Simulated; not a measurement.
# Cd4Mg4, PBEsol: a self-consistent calculation at fixed positions

Program: an electronic-structure code (development build), plane waves with its own PAW datasets. The cell is strained, with displaced atoms. It was generated, and needn't be a real material.

## Input

Lengths are in Å, energies in eV and positions fractional. Keys for the starting density, mixing and convergence are left out.

```yaml
crystal:
  lattice:
    - [5.095393, 3.294171, 0.008008]
    - [-5.095134, 3.293771, -0.003431]
    - [0.00603, 0.003742, 5.384067]
  atoms:
    - { symbol: Cd, position: [0.6262, 0.367244, 0.199607] }
    - { symbol: Cd, position: [0.122949, 0.866496, 0.186525] }
    - { symbol: Cd, position: [0.870888, 0.110947, 0.830539] }
    - { symbol: Cd, position: [0.372193, 0.623829, 0.835965] }
    - { symbol: Mg, position: [0.341266, 0.109387, 0.681235] }
    - { symbol: Mg, position: [0.860258, 0.638922, 0.695952] }
    - { symbol: Mg, position: [0.116029, 0.376414, 0.32156] }
    - { symbol: Mg, position: [0.614848, 0.86271, 0.302601] }
kpoints:
  mp_grid: { grid: [3, 3, 4], shift: [0.5, 0.5, 0.0] }
magnetization:
  spin_polarized: false
scf:
  occupations: { method: methfessel_paxton, width: 0.0133 }
  lower_state_search: "off"
hamiltonian:
  pseudopotentials: { kind: paw }
  xc: pbesol
basis:
  ecutwfc: 420
```

## Result

- Free energy: -40385.1973 eV per cell, -5048.1497 eV per atom (its zero depends on the PAW datasets)
- Energy extrapolated to zero smearing: -40385.1973 eV per cell
- Valence electrons: 120
- k-points at the start of the run: 19
- Spin: not polarised

Electrons near each atom are the smooth valence density's integral over a sphere (radii in Å: Cd 1.40, Mg 1.40). The spheres may overlap, only waves up to 11 Å⁻¹ are summed, and the values aren't ionic charges.

| Atom | Electrons |
|---|---|
| Cd 1 | 18.74 |
| Cd 2 | 18.76 |
| Cd 3 | 18.75 |
| Cd 4 | 18.75 |
| Mg 5 | 8.82 |
| Mg 6 | 8.82 |
| Mg 7 | 8.82 |
| Mg 8 | 8.83 |

Long-wave Fourier components of the smooth valence density, as its integral over the cell times exp(-iG·r), in electrons:

| h k l | d, Å | Re | Im |
|---|---|---|---|
| 1 0 0 | 5.533 | 0.94 | -0.31 |
| 0 1 0 | 5.532 | 1.48 | 2.77 |
| 0 0 1 | 5.384 | 16.5 | -2.40 |
| 1 -1 0 | 5.095 | 1.31 | 0.18 |
| 1 0 1 | 3.863 | 0.79 | 1.67 |
| 0 1 -1 | 3.858 | 2.15 | -0.03 |
| 0 1 1 | 3.858 | -0.60 | 4.45 |
| 1 0 -1 | 3.854 | -0.71 | -1.09 |
| 1 -1 1 | 3.705 | -27.3 | 9.01 |
| 1 -1 -1 | 3.697 | 25.7 | -0.10 |
| 1 1 0 | 3.294 | 28.1 | -0.15 |
| 2 -1 0 | 3.019 | 0.39 | 0.24 |
| 1 -2 0 | 3.019 | 1.42 | -1.02 |
| 1 1 1 | 2.812 | 32.3 | 1.07 |

This state isn't known to be the ground state.
